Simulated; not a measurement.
# Li4Ge2Zr, PBE: a self-consistent calculation at fixed positions

Program: an electronic-structure code (development build), plane waves with its own PAW datasets. The cell is strained, with displaced atoms. It was generated, and needn't be a real material.

## Input

Lengths are in Å, energies in eV and positions fractional. Keys for the starting density, mixing and convergence are left out.

```yaml
crystal:
  lattice:
    - [4.909348, -0.017996, 0.033901]
    - [-2.470259, 4.096781, -0.096886]
    - [-2.41635, 1.253101, 6.063025]
  atoms:
    - { symbol: Li, position: [0.780214, 0.217269, 0.365415] }
    - { symbol: Li, position: [0.230665, 0.795471, 0.62748] }
    - { symbol: Li, position: [0.914533, 0.083153, 0.780011] }
    - { symbol: Li, position: [0.068519, 0.962241, 0.193411] }
    - { symbol: Ge, position: [0.645145, 0.38502, 0.893294] }
    - { symbol: Ge, position: [0.375052, 0.639778, 0.10769] }
    - { symbol: Zr, position: [0.484503, 0.521971, 0.504581] }
kpoints:
  mp_grid: { grid: [5, 5, 3], shift: [0.0, 0.5, 0.0] }
magnetization:
  spin_polarized: false
scf:
  occupations: { method: fermi_dirac }
  lower_state_search: "off"
hamiltonian:
  pseudopotentials: { kind: paw }
  xc: pbe
basis:
  ecutwfc: 420
```

## Result

- Free energy: -13591.2601 eV per cell, -1941.6086 eV per atom (its zero depends on the PAW datasets)
- Energy extrapolated to zero smearing: -13591.1780 eV per cell
- Valence electrons: 52
- k-points at the start of the run: 38
- Spin: not polarised

Electrons near each atom are the smooth valence density's integral over a sphere (radii in Å: Li 1.40, Ge 1.40, Zr 1.40). The spheres may overlap, only waves up to 11 Å⁻¹ are summed, and the values aren't ionic charges.

| Atom | Electrons |
|---|---|
| Li 1 | 2.79 |
| Li 2 | 2.80 |
| Li 3 | 2.70 |
| Li 4 | 2.66 |
| Ge 5 | 12.93 |
| Ge 6 | 12.90 |
| Zr 7 | 10.25 |

Long-wave Fourier components of the smooth valence density, as its integral over the cell times exp(-iG·r), in electrons:

| h k l | d, Å | Re | Im |
|---|---|---|---|
| 0 0 1 | 6.103 | 7.57 | 0.26 |
| 1 -1 -1 | 4.085 | -17.6 | -1.92 |
| 1 0 0 | 4.082 | -18.2 | 0.38 |
| 0 1 0 | 4.021 | -18.2 | 1.66 |
| 1 -1 0 | 3.881 | 4.45 | 2.24 |
| 1 0 -1 | 3.825 | 5.78 | 1.10 |
| 0 1 1 | 3.678 | 3.92 | -1.12 |
| 0 1 -1 | 3.108 | -11.9 | 0.78 |
| 1 0 1 | 3.080 | -11.8 | 1.55 |
| 1 -1 -2 | 3.055 | -12.6 | 1.25 |
| 0 0 2 | 3.051 | 6.52 | -0.92 |
| 1 -1 1 | 2.811 | 6.47 | -1.43 |
| 1 0 -2 | 2.770 | 7.09 | -1.48 |
| 0 1 2 | 2.675 | 5.98 | 0.12 |

This state isn't known to be the ground state.
